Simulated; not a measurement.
# Ni3Ta, HSE06: a self-consistent calculation at fixed positions

Program: an electronic-structure code (development build), plane waves with its own PAW datasets. The cell is a known structure type with other elements put in, then strained and with its atoms displaced. It was generated, and needn't be a real material.

## Input

Lengths are in Å, energies in eV and positions fractional. Keys for the starting density, mixing and convergence are left out.

```yaml
crystal:
  lattice:
    - [3.621914, -0.081788, 0.035968]
    - [-0.081788, 3.559286, 0.128041]
    - [0.035968, 0.128041, 3.706364]
  atoms:
    - { symbol: Ni, position: [0.988051, 0.443737, 0.438417], spin: 2.0 }
    - { symbol: Ni, position: [0.472062, 0.931389, 0.493433], spin: 2.0 }
    - { symbol: Ni, position: [0.477484, 0.540641, 0.971331], spin: 2.0 }
    - { symbol: Ta, position: [0.972378, 0.037218, 0.997243] }
kpoints:
  mp_grid: { grid: [3, 3, 3], shift: [0, 0, 0] }
magnetization:
  spin_polarized: true
scf:
  occupations: { method: fermi_dirac }
hamiltonian:
  pseudopotentials: { kind: paw }
  xc: hse06
basis:
  ecutwfc: 420
```

## Result

The hybrid ran on the mesh above. Its free energy and density were then corrected to a 5×5×5 mesh, by adding the change that a PBE run showed between the two meshes.

- Free energy: -27445.3529 eV per cell, -6861.3382 eV per atom (its zero depends on the PAW datasets)
- Valence electrons: 67
- k-points at the start of the run: 14
- Spin: collinear
- Total spin moment of the cell: about -0.9 μB

Electrons near each atom are the smooth valence density's integral over a sphere (radii in Å: Ni 1.38, Ta 1.40). The spheres may overlap, only waves up to 11 Å⁻¹ are summed, and the values aren't ionic charges. The spin moments are the program's own, from other spheres that don't overlap.

| Atom | Electrons | Spin moment, μB |
|---|---|---|
| Ni 1 | 18.32 | -0.12 |
| Ni 2 | 18.21 | -0.29 |
| Ni 3 | 18.32 | -0.18 |
| Ta 4 | 11.49 | -0.12 |

Long-wave Fourier components of the smooth valence density, as its integral over the cell times exp(-iG·r), in electrons:

| h k l | d, Å | Re | Im |
|---|---|---|---|
| 0 0 1 | 3.699 | -5.99 | -3.46 |
| 1 0 0 | 3.618 | -6.71 | -2.20 |
| 0 1 0 | 3.550 | -7.11 | 2.95 |
| 0 1 1 | 2.657 | -9.38 | 2.66 |
| 1 0 1 | 2.616 | -5.69 | -5.96 |
| 1 -1 0 | 2.595 | -7.85 | 13.7 |
| 1 0 -1 | 2.558 | -6.84 | 6.86 |
| 1 1 0 | 2.477 | -4.08 | -13.8 |
| 0 1 -1 | 2.475 | -5.38 | -1.09 |
| 1 -1 -1 | 2.162 | 33.9 | -6.24 |
| 1 1 1 | 2.123 | 31.1 | 15.2 |
| 1 -1 1 | 2.089 | 33.9 | 6.34 |
| 1 1 -1 | 1.999 | 32.7 | 2.73 |
| 0 0 2 | 1.849 | 28.8 | 11.2 |

This state isn't known to be the ground state.
